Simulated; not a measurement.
# Cs2Cl4Ag2, PBE: a self-consistent calculation at fixed positions

Program: an electronic-structure code (development build), plane waves with its own PAW datasets. The cell matches entry 1509264 of the Crystallography Open Database, at 1.000 times its volume per atom.

## Input

Lengths are in Å, energies in eV and positions fractional. Keys for the starting density, mixing and convergence are left out.

```yaml
crystal:
  lattice:
    - [4.374306, 0.0, 0.0]
    - [2.187153, -9.601049, 0.0]
    - [0.0, 0.0, -5.685918]
  atoms:
    - { symbol: Cs, position: [0.583, 0.834, 0.75] }
    - { symbol: Cs, position: [0.417, 0.166, 0.25] }
    - { symbol: Cl, position: [0.2199, 0.5602, 0.75] }
    - { symbol: Cl, position: [0.7801, 0.4398, 0.25] }
    - { symbol: Ag, position: [0.8001, 0.3998, 0.75] }
    - { symbol: Ag, position: [0.1999, 0.6002, 0.25] }
    - { symbol: Cl, position: [0.9295, 0.141, 0.75] }
    - { symbol: Cl, position: [0.0705, 0.859, 0.25] }
kpoints:
  mp_grid: { grid: [4, 2, 3], shift: [0.0, 0.5, 0.5] }
magnetization:
  spin_polarized: false
scf:
  occupations: { method: fermi_dirac, width: 0.131 }
  lower_state_search: "off"
hamiltonian:
  pseudopotentials: { kind: paw }
  xc: pbe
basis:
  ecutwfc: 420
```

## Result

- Free energy: -30850.4024 eV per cell, -3856.3003 eV per atom (its zero depends on the PAW datasets)
- Energy extrapolated to zero smearing: -30850.4024 eV per cell
- Valence electrons: 84
- k-points at the start of the run: 8
- Spin: not polarised

Electrons near each atom are the smooth valence density's integral over a sphere (radii in Å: Cs 1.40, Cl 1.28, Ag 1.40). The spheres may overlap, only waves up to 11 Å⁻¹ are summed, and the values aren't ionic charges.

| Atom | Electrons |
|---|---|
| Cs 1 | 6.69 |
| Cs 2 | 6.69 |
| Cl 3 | 6.21 |
| Cl 4 | 6.21 |
| Ag 5 | 17.92 |
| Ag 6 | 17.92 |
| Cl 7 | 6.22 |
| Cl 8 | 6.22 |

Long-wave Fourier components of the smooth valence density, as its integral over the cell times exp(-iG·r), in electrons:

| h k l | d, Å | Re | Im |
|---|---|---|---|
| 0 1 0 | 9.601 | -25.3 | 0.00 |
| 0 1 1 | 4.892 | 13.6 | 0.00 |
| 0 1 -1 | 4.892 | -13.6 | 0.00 |
| 0 2 0 | 4.801 | 9.96 | 0.00 |
| 1 0 0 | 4.265 | 11.9 | 0.00 |
| 1 1 0 | 4.265 | 11.9 | 0.00 |
| 0 2 1 | 3.668 | -19.5 | 0.00 |
| 0 2 -1 | 3.668 | 19.5 | 0.00 |
| 1 2 0 | 3.611 | -25.7 | 0.00 |
| 1 -1 0 | 3.611 | -25.7 | 0.00 |
| 1 0 1 | 3.412 | -25.3 | 0.00 |
| 1 0 -1 | 3.412 | 25.3 | 0.00 |
| 1 1 1 | 3.412 | 25.3 | 0.00 |
| 1 1 -1 | 3.412 | -25.3 | 0.00 |

This state isn't known to be the ground state.
